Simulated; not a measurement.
# Mo6S8Eu, PBE: a self-consistent calculation at fixed positions

Program: an electronic-structure code (development build), plane waves with its own PAW datasets. The cell matches entry 1541148 of the Crystallography Open Database, at 0.986 times its volume per atom.

## Input

Lengths are in Å, energies in eV and positions fractional. Keys for the starting density, mixing and convergence are left out.

```yaml
crystal:
  lattice:
    - [6.451009, 0.0, 0.0]
    - [0.084514, 6.560931, 0.0]
    - [0.209245, 0.082165, 6.530736]
  atoms:
    - { symbol: Mo, position: [0.5628, 0.2271, 0.4171] }
    - { symbol: Mo, position: [0.4372, 0.7729, 0.5829] }
    - { symbol: S, position: [0.7398, 0.3693, 0.1312] }
    - { symbol: S, position: [0.2602, 0.6307, 0.8688] }
    - { symbol: S, position: [0.132, 0.7483, 0.3691] }
    - { symbol: S, position: [0.868, 0.2517, 0.6309] }
    - { symbol: S, position: [0.373, 0.1227, 0.7398] }
    - { symbol: S, position: [0.627, 0.8773, 0.2602] }
    - { symbol: S, position: [0.2377, 0.2367, 0.2377] }
    - { symbol: S, position: [0.7623, 0.7633, 0.7623] }
    - { symbol: Mo, position: [0.4171, 0.5628, 0.2271] }
    - { symbol: Mo, position: [0.5829, 0.4372, 0.7729] }
    - { symbol: Eu, position: [0.0, 0.0, 0.0] }
    - { symbol: Mo, position: [0.2271, 0.4171, 0.5628] }
    - { symbol: Mo, position: [0.7729, 0.5829, 0.4372] }
kpoints:
  mp_grid: { grid: [3, 3, 3], shift: [0.0, 0.5, 0.0] }
magnetization:
  spin_polarized: false
scf:
  occupations: { method: fermi_dirac }
  lower_state_search: "off"
hamiltonian:
  pseudopotentials: { kind: paw }
  xc: pbe
basis:
  ecutwfc: 420
```

## Result

- Free energy: -45726.3418 eV per cell, -3048.4228 eV per atom (its zero depends on the PAW datasets)
- Energy extrapolated to zero smearing: -45725.8556 eV per cell
- Valence electrons: 149
- k-points at the start of the run: 14
- Spin: not polarised

Electrons near each atom are the smooth valence density's integral over a sphere (radii in Å: Mo 1.40, S 1.32, Eu 1.40). The spheres may overlap, only waves up to 11 Å⁻¹ are summed, and the values aren't ionic charges.

| Atom | Electrons |
|---|---|
| Mo 1 | 13.03 |
| Mo 2 | 13.03 |
| S 3 | 5.58 |
| S 4 | 5.58 |
| S 5 | 5.55 |
| S 6 | 5.55 |
| S 7 | 5.54 |
| S 8 | 5.54 |
| S 9 | 5.54 |
| S 10 | 5.54 |
| Mo 11 | 12.98 |
| Mo 12 | 12.98 |
| Eu 13 | 14.69 |
| Mo 14 | 12.95 |
| Mo 15 | 12.95 |

Long-wave Fourier components of the smooth valence density, as its integral over the cell times exp(-iG·r), in electrons:

| h k l | d, Å | Re | Im |
|---|---|---|---|
| 0 1 0 | 6.560 | -24.4 | 0.00 |
| 0 0 1 | 6.531 | -25.4 | 0.00 |
| 1 0 0 | 6.447 | -25.5 | 0.00 |
| 1 0 1 | 4.663 | 21.6 | 0.00 |
| 0 1 1 | 4.658 | 21.1 | 0.00 |
| 1 1 0 | 4.627 | 22.0 | 0.00 |
| 0 1 -1 | 4.599 | 19.6 | 0.00 |
| 1 -1 0 | 4.570 | 19.2 | 0.00 |
| 1 0 -1 | 4.517 | 19.6 | 0.00 |
| 1 1 1 | 3.833 | 25.7 | 0.00 |
| 1 -1 1 | 3.769 | 15.3 | 0.00 |
| 1 1 -1 | 3.720 | 15.3 | 0.00 |
| 1 -1 -1 | 3.720 | 15.6 | 0.00 |
| 0 2 0 | 3.280 | 2.36 | 0.00 |

This state isn't known to be the ground state.
